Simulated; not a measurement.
# Bi2Ca6H4, r2SCAN: a self-consistent calculation at fixed positions

Program: an electronic-structure code (development build), plane waves with its own PAW datasets. The cell is a known structure type with other elements put in, at an estimated volume. It was generated, and needn't be a real material.

## Input

Lengths are in Å, energies in eV and positions fractional. Keys for the starting density, mixing and convergence are left out.

```yaml
crystal:
  lattice:
    - [4.419517, 5.672134, 0.0]
    - [4.419517, -5.672134, 0.0]
    - [0.0, 0.0, -5.197495]
  atoms:
    - { symbol: Bi, position: [0.69275, 0.30725, 0.75] }
    - { symbol: Bi, position: [0.30725, 0.69275, 0.25] }
    - { symbol: Ca, position: [0.1099, 0.8901, 0.75] }
    - { symbol: Ca, position: [0.8901, 0.1099, 0.25] }
    - { symbol: Ca, position: [0.591, 0.8142, 0.75] }
    - { symbol: Ca, position: [0.409, 0.1858, 0.25] }
    - { symbol: Ca, position: [0.8142, 0.591, 0.25] }
    - { symbol: Ca, position: [0.1858, 0.409, 0.75] }
    - { symbol: H, position: [0.149, 0.149, 0.0] }
    - { symbol: H, position: [0.851, 0.851, 0.5] }
    - { symbol: H, position: [0.851, 0.851, 0.0] }
    - { symbol: H, position: [0.149, 0.149, 0.5] }
kpoints:
  mp_grid: { grid: [3, 3, 4], shift: [0.5, 0.5, 0.0] }
magnetization:
  spin_polarized: false
scf:
  occupations: { method: fermi_dirac }
  lower_state_search: "off"
hamiltonian:
  pseudopotentials: { kind: paw }
  xc: r2scan
basis:
  ecutwfc: 500
```

## Result

- Free energy: -35824.8655 eV per cell, -2985.4055 eV per atom (its zero depends on the PAW datasets)
- Energy extrapolated to zero smearing: -35824.7634 eV per cell
- Valence electrons: 94
- k-points at the start of the run: 12
- Spin: not polarised

Electrons near each atom are the smooth valence density's integral over a sphere (radii in Å: Bi 1.40, Ca 1.40, H 0.66). The spheres may overlap, only waves up to 11 Å⁻¹ are summed, and the values aren't ionic charges.

| Atom | Electrons |
|---|---|
| Bi 1 | 12.98 |
| Bi 2 | 12.98 |
| Ca 3 | 8.48 |
| Ca 4 | 8.48 |
| Ca 5 | 8.44 |
| Ca 6 | 8.44 |
| Ca 7 | 8.44 |
| Ca 8 | 8.44 |
| H 9 | 0.70 |
| H 10 | 0.70 |
| H 11 | 0.70 |
| H 12 | 0.70 |

Long-wave Fourier components of the smooth valence density, as its integral over the cell times exp(-iG·r), in electrons:

| h k l | d, Å | Re | Im |
|---|---|---|---|
| 0 1 0 | 6.972 | -1.35 | 0.00 |
| 1 0 0 | 6.972 | -1.35 | 0.00 |
| 1 -1 0 | 5.672 | -6.32 | 0.00 |
| 1 1 0 | 4.420 | 11.4 | 0.00 |
| 0 1 1 | 4.167 | 5.61 | 0.00 |
| 0 1 -1 | 4.167 | -5.61 | 0.00 |
| 1 0 1 | 4.167 | -5.61 | 0.00 |
| 1 0 -1 | 4.167 | 5.61 | 0.00 |
| 1 -1 1 | 3.832 | 0.03 | 0.00 |
| 1 -1 -1 | 3.832 | -0.03 | 0.00 |
| 0 2 0 | 3.486 | -16.0 | 0.00 |
| 2 0 0 | 3.486 | -16.0 | 0.00 |
| 1 -2 0 | 3.477 | 16.2 | 0.00 |
| 2 -1 0 | 3.477 | 16.2 | 0.00 |

This state isn't known to be the ground state.
